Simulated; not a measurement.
# Te3AlSc4, r2SCANh: a self-consistent calculation at fixed positions

Program: an electronic-structure code (development build), plane waves with its own PAW datasets. The cell is a crystal's, with a point defect. It was generated, and needn't be a real material.

## Input

Lengths are in Å, energies in eV and positions fractional. Keys for the starting density, mixing and convergence are left out.

```yaml
crystal:
  lattice:
    - [4.030743, -0.014319, -0.003026]
    - [-2.027772, 3.450267, 0.015678]
    - [-0.010046, 0.054305, 13.333635]
  atoms:
    - { symbol: Te, position: [0.275477, 0.631654, 0.25235] }
    - { symbol: Te, position: [0.743513, 0.408113, 0.758953] }
    - { symbol: Al, position: [0.022652, 0.024968, 0.009514] }
    - { symbol: Te, position: [0.024665, 0.995756, 0.498117] }
    - { symbol: Sc, position: [0.255403, 0.674657, 0.629879] }
    - { symbol: Sc, position: [0.720254, 0.375916, 0.118364] }
    - { symbol: Sc, position: [0.317728, 0.639585, 0.863286] }
    - { symbol: Sc, position: [0.662068, 0.352929, 0.381073] }
kpoints:
  mp_grid: { grid: [3, 3, 1], shift: [0, 0, 0] }
magnetization:
  spin_polarized: false
scf:
  occupations: { method: fermi_dirac }
hamiltonian:
  pseudopotentials: { kind: paw }
  xc: r2scanh
basis:
  ecutwfc: 500
```

## Result

The hybrid ran on the mesh above. Its free energy and density were then corrected to a 5×5×2 mesh, by adding the change that an r2SCAN run showed between the two meshes.

- Free energy: -30091.2099 eV per cell, -3761.4012 eV per atom (its zero depends on the PAW datasets)
- Valence electrons: 95
- k-points at the start of the run: 5
- Spin: not polarised

Electrons near each atom are the smooth valence density's integral over a sphere (radii in Å: Te 1.40, Al 1.40, Sc 1.40). The spheres may overlap, only waves up to 11 Å⁻¹ are summed, and the values aren't ionic charges.

| Atom | Electrons |
|---|---|
| Te 1 | 14.37 |
| Te 2 | 14.55 |
| Al 3 | 2.09 |
| Te 4 | 14.46 |
| Sc 5 | 9.74 |
| Sc 6 | 9.57 |
| Sc 7 | 9.72 |
| Sc 8 | 9.66 |

Long-wave Fourier components of the smooth valence density, as its integral over the cell times exp(-iG·r), in electrons:

| h k l | d, Å | Re | Im |
|---|---|---|---|
| 0 0 1 | 13.333 | -12.3 | 1.00 |
| 0 0 2 | 6.667 | -12.3 | 2.02 |
| 0 0 3 | 4.444 | -12.9 | -3.83 |
| 1 -1 0 | 3.489 | -16.5 | -5.36 |
| 1 0 0 | 3.468 | 1.21 | -2.26 |
| 0 1 0 | 3.443 | -21.6 | 3.33 |
| 1 -1 -1 | 3.380 | -10.0 | 5.14 |
| 1 -1 1 | 3.371 | -6.77 | 2.12 |
| 1 0 1 | 3.358 | -11.6 | 5.57 |
| 1 0 -1 | 3.354 | -7.20 | 1.42 |
| 0 1 1 | 3.340 | -13.5 | -2.47 |
| 0 0 4 | 3.333 | 4.60 | -3.85 |
| 0 1 -1 | 3.327 | -8.87 | 0.29 |
| 1 -1 -2 | 3.098 | 22.6 | -6.63 |

This state isn't known to be the ground state.
